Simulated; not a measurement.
# Na2Au2O4, a composed functional: a self-consistent calculation at fixed positions

Program: an electronic-structure code (development build), plane waves with its own PAW datasets. The cell matches entry 8101055 of the Crystallography Open Database, at 0.990 times its volume per atom.

## Input

Lengths are in Å, energies in eV and positions fractional. Keys for the starting density, mixing and convergence are left out.

```yaml
crystal:
  lattice:
    - [1.94100603, 5.66666535, 0.0]
    - [1.94100603, -5.66666535, 0.0]
    - [0.0, 0.0, -5.66517058]
  atoms:
    - { symbol: Na, position: [0.312, 0.688, 0.75] }
    - { symbol: Na, position: [0.688, 0.312, 0.25] }
    - { symbol: Au, position: [0.984, 0.016, 0.75] }
    - { symbol: Au, position: [0.016, 0.984, 0.25] }
    - { symbol: O, position: [0.118, 0.882, 0.0] }
    - { symbol: O, position: [0.882, 0.118, 0.5] }
    - { symbol: O, position: [0.882, 0.118, 0.0] }
    - { symbol: O, position: [0.118, 0.882, 0.5] }
kpoints:
  mp_grid: { grid: [5, 5, 3], shift: [0.0, 0.0, 0.0] }
magnetization:
  spin_polarized: false
scf:
  occupations: { method: fermi_dirac, width: 0.0121 }
  lower_state_search: "off"
hamiltonian:
  pseudopotentials: { kind: paw }
  xc: { exchange: slater, correlation: lyp }
basis:
  ecutwfc: 420
```

## Result

- Free energy: -30613.7432 eV per cell, -3826.7179 eV per atom (its zero depends on the PAW datasets)
- Energy extrapolated to zero smearing: -30613.7432 eV per cell
- Valence electrons: 80
- k-points at the start of the run: 18
- Spin: not polarised

Electrons near each atom are the smooth valence density's integral over a sphere (radii in Å: Na 1.40, Au 1.40, O 0.95). The spheres may overlap, only waves up to 11 Å⁻¹ are summed, and the values aren't ionic charges.

| Atom | Electrons |
|---|---|
| Na 1 | 8.35 |
| Na 2 | 8.35 |
| Au 3 | 18.73 |
| Au 4 | 18.73 |
| O 5 | 5.68 |
| O 6 | 5.68 |
| O 7 | 5.68 |
| O 8 | 5.68 |

Long-wave Fourier components of the smooth valence density, as its integral over the cell times exp(-iG·r), in electrons:

| h k l | d, Å | Re | Im |
|---|---|---|---|
| 1 -1 0 | 5.667 | 22.3 | 0.00 |
| 1 -1 1 | 4.006 | -15.9 | 0.00 |
| 1 -1 -1 | 4.006 | 15.9 | 0.00 |
| 0 1 0 | 3.672 | 35.5 | 0.00 |
| 1 0 0 | 3.672 | 35.5 | 0.00 |
| 0 1 1 | 3.082 | -10.1 | 0.00 |
| 0 1 -1 | 3.082 | 10.1 | 0.00 |
| 1 0 1 | 3.082 | 10.1 | 0.00 |
| 1 0 -1 | 3.082 | -10.1 | 0.00 |
| 2 -2 0 | 2.833 | 3.51 | 0.00 |
| 0 0 2 | 2.833 | -17.8 | 0.00 |
| 1 -2 0 | 2.707 | 21.6 | 0.00 |
| 2 -1 0 | 2.707 | 21.6 | 0.00 |
| 2 -2 1 | 2.534 | 4.58 | 0.00 |

This state isn't known to be the ground state.
